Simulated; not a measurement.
# O3SrMn, PBE +U: a self-consistent calculation at fixed positions

Program: an electronic-structure code (development build), plane waves with its own PAW datasets. The cell is a known structure type with other elements put in, then strained and with its atoms displaced. It was generated, and needn't be a real material.

## Input

Lengths are in Å, energies in eV and positions fractional. Keys for the starting density, mixing and convergence are left out.

```yaml
crystal:
  lattice:
    - [4.012521, -0.013892, -0.169181]
    - [-0.013892, 4.05049, 0.084788]
    - [-0.169181, 0.084788, 3.880316]
  atoms:
    - { symbol: O, position: [0.507167, 0.006198, 0.005786] }
    - { symbol: O, position: [0.007721, 0.50597, 0.999716] }
    - { symbol: O, position: [0.007513, 0.999084, 0.507991] }
    - { symbol: Sr, position: [0.494338, 0.498468, 0.488557] }
    - { symbol: Mn, position: [0.99629, 0.9846, 0.001741] }
kpoints:
  mp_grid: { grid: [5, 5, 5], shift: [0.0, 0.5, 0.5] }
magnetization:
  spin_polarized: true
scf:
  occupations: { method: fermi_dirac }
hamiltonian:
  pseudopotentials: { kind: paw }
  xc: pbe
  hubbard:
    projectors: all-electron-ortho-atomic
    sites: [{ species: Mn, l: d, u_eff: 3.9 }]
basis:
  ecutwfc: 420
```

## Result

- Free energy: -9146.2218 eV per cell, -1829.2444 eV per atom (its zero depends on the PAW datasets)
- Energy extrapolated to zero smearing: -9146.1892 eV per cell
- Valence electrons: 43
- k-points at the start of the run: 63
- Spin: collinear
- Total spin moment of the cell: about 3.1 μB

Electrons near each atom are the smooth valence density's integral over a sphere (radii in Å: O 0.95, Sr 1.40, Mn 1.40). The spheres may overlap, only waves up to 11 Å⁻¹ are summed, and the values aren't ionic charges. The spin moments are the program's own, from other spheres that don't overlap.

| Atom | Electrons | Spin moment, μB |
|---|---|---|
| O 1 | 5.62 | -0.17 |
| O 2 | 5.62 | -0.16 |
| O 3 | 5.65 | -0.16 |
| Sr 4 | 8.02 | 0.01 |
| Mn 5 | 15.00 | 3.12 |

Eigenvalues of the Hubbard occupation matrices (spin up; spin down):

- Mn 5 3d: 0.61 0.71 0.99 0.99 0.99; 0.10 0.10 0.10 0.21 0.23

Long-wave Fourier components of the smooth valence density, as the integral over the cell of the density times exp(-iG·r), in electrons:

| h k l | d, Å | Re | Im |
|---|---|---|---|
| 0 1 0 | 4.048 | 10.6 | 1.11 |
| 1 0 0 | 4.001 | 10.7 | -0.21 |
| 0 0 1 | 3.867 | 10.7 | -0.48 |
| 1 0 -1 | 2.908 | 10.0 | -0.01 |
| 0 1 1 | 2.857 | 9.81 | 1.25 |
| 1 -1 0 | 2.852 | 9.80 | -0.77 |
| 1 1 0 | 2.840 | 9.75 | 1.96 |
| 0 1 -1 | 2.739 | 9.43 | 0.71 |
| 1 0 1 | 2.669 | 9.27 | 1.10 |
| 1 -1 -1 | 2.401 | -5.90 | -0.46 |
| 1 1 -1 | 2.323 | -5.56 | 1.68 |
| 1 1 1 | 2.256 | -5.15 | 1.62 |
| 1 -1 1 | 2.202 | -4.89 | -0.44 |
| 0 2 0 | 2.024 | 18.9 | 1.06 |

This state isn't known to be the ground state.
